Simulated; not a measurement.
# Ru2Sm4Sn4, r2SCAN: a self-consistent calculation at fixed positions

Program: an electronic-structure code (development build), plane waves with its own PAW datasets. The cell is a known structure type with other elements put in, then strained and with its atoms displaced. It was generated, and needn't be a real material.

## Input

Lengths are in Å, energies in eV and positions fractional. Keys for the starting density, mixing and convergence are left out.

```yaml
crystal:
  lattice:
    - [0.00034, 0.000352, 4.630227]
    - [0.500203, -9.759381, -2.315818]
    - [5.893488, 0.000839, 2.315546]
  atoms:
    - { symbol: Ru, position: [0.775964, 0.640151, 0.960268] }
    - { symbol: Ru, position: [0.128565, 0.380294, 0.038073] }
    - { symbol: Sm, position: [0.818966, 0.343709, 0.639629] }
    - { symbol: Sm, position: [0.186607, 0.651159, 0.300534] }
    - { symbol: Sn, position: [0.520055, 0.440852, 0.255402] }
    - { symbol: Sn, position: [0.399707, 0.572179, 0.728109] }
    - { symbol: Sm, position: [0.542959, 0.864239, 0.755568] }
    - { symbol: Sm, position: [0.44222, 0.112521, 0.322865] }
    - { symbol: Sn, position: [0.858133, 0.884185, 0.110458] }
    - { symbol: Sn, position: [0.206039, 0.133577, 0.845883] }
kpoints:
  mp_grid: { grid: [4, 2, 3], shift: [0.5, 0.5, 0.5] }
magnetization:
  spin_polarized: false
scf:
  occupations: { method: gaussian, width: 0.0233 }
  lower_state_search: standard
hamiltonian:
  pseudopotentials: { kind: paw }
  xc: r2scan
basis:
  ecutwfc: 500
```

## Result

- Free energy: -68952.2222 eV per cell, -6895.2222 eV per atom (its zero depends on the PAW datasets)
- Energy extrapolated to zero smearing: -68952.2197 eV per cell
- Valence electrons: 152
- k-points at the start of the run: 12
- Spin: not polarised

Electrons near each atom are the smooth valence density's integral over a sphere (radii in Å: Ru 1.40, Sm 1.40, Sn 1.40). The spheres may overlap, only waves up to 11 Å⁻¹ are summed, and the values aren't ionic charges.

| Atom | Electrons |
|---|---|
| Ru 1 | 15.22 |
| Ru 2 | 15.10 |
| Sm 3 | 13.70 |
| Sm 4 | 13.78 |
| Sn 5 | 12.55 |
| Sn 6 | 12.53 |
| Sm 7 | 13.71 |
| Sm 8 | 13.65 |
| Sn 9 | 12.45 |
| Sn 10 | 12.39 |

Long-wave Fourier components of the smooth valence density, as its integral over the cell times exp(-iG·r), in electrons:

| h k l | d, Å | Re | Im |
|---|---|---|---|
| 0 1 0 | 9.759 | -22.2 | 2.56 |
| 0 0 1 | 5.886 | 23.3 | 1.20 |
| 0 1 1 | 5.158 | -3.27 | 11.9 |
| 0 1 -1 | 4.930 | -1.36 | 6.12 |
| 0 2 0 | 4.880 | 5.07 | -1.30 |
| 1 0 1 | 4.224 | 9.60 | -0.25 |
| 1 -1 0 | 4.224 | 9.16 | 5.52 |
| 1 -1 1 | 4.191 | 13.5 | 6.38 |
| 1 0 0 | 4.191 | -11.2 | -4.64 |
| 0 2 1 | 3.854 | -2.03 | -1.50 |
| 0 2 -1 | 3.666 | 3.00 | 11.0 |
| 1 -2 0 | 3.624 | 12.2 | -13.8 |
| 1 1 1 | 3.624 | 12.2 | -5.85 |
| 1 -2 1 | 3.562 | -12.0 | 5.26 |

This state isn't known to be the ground state.
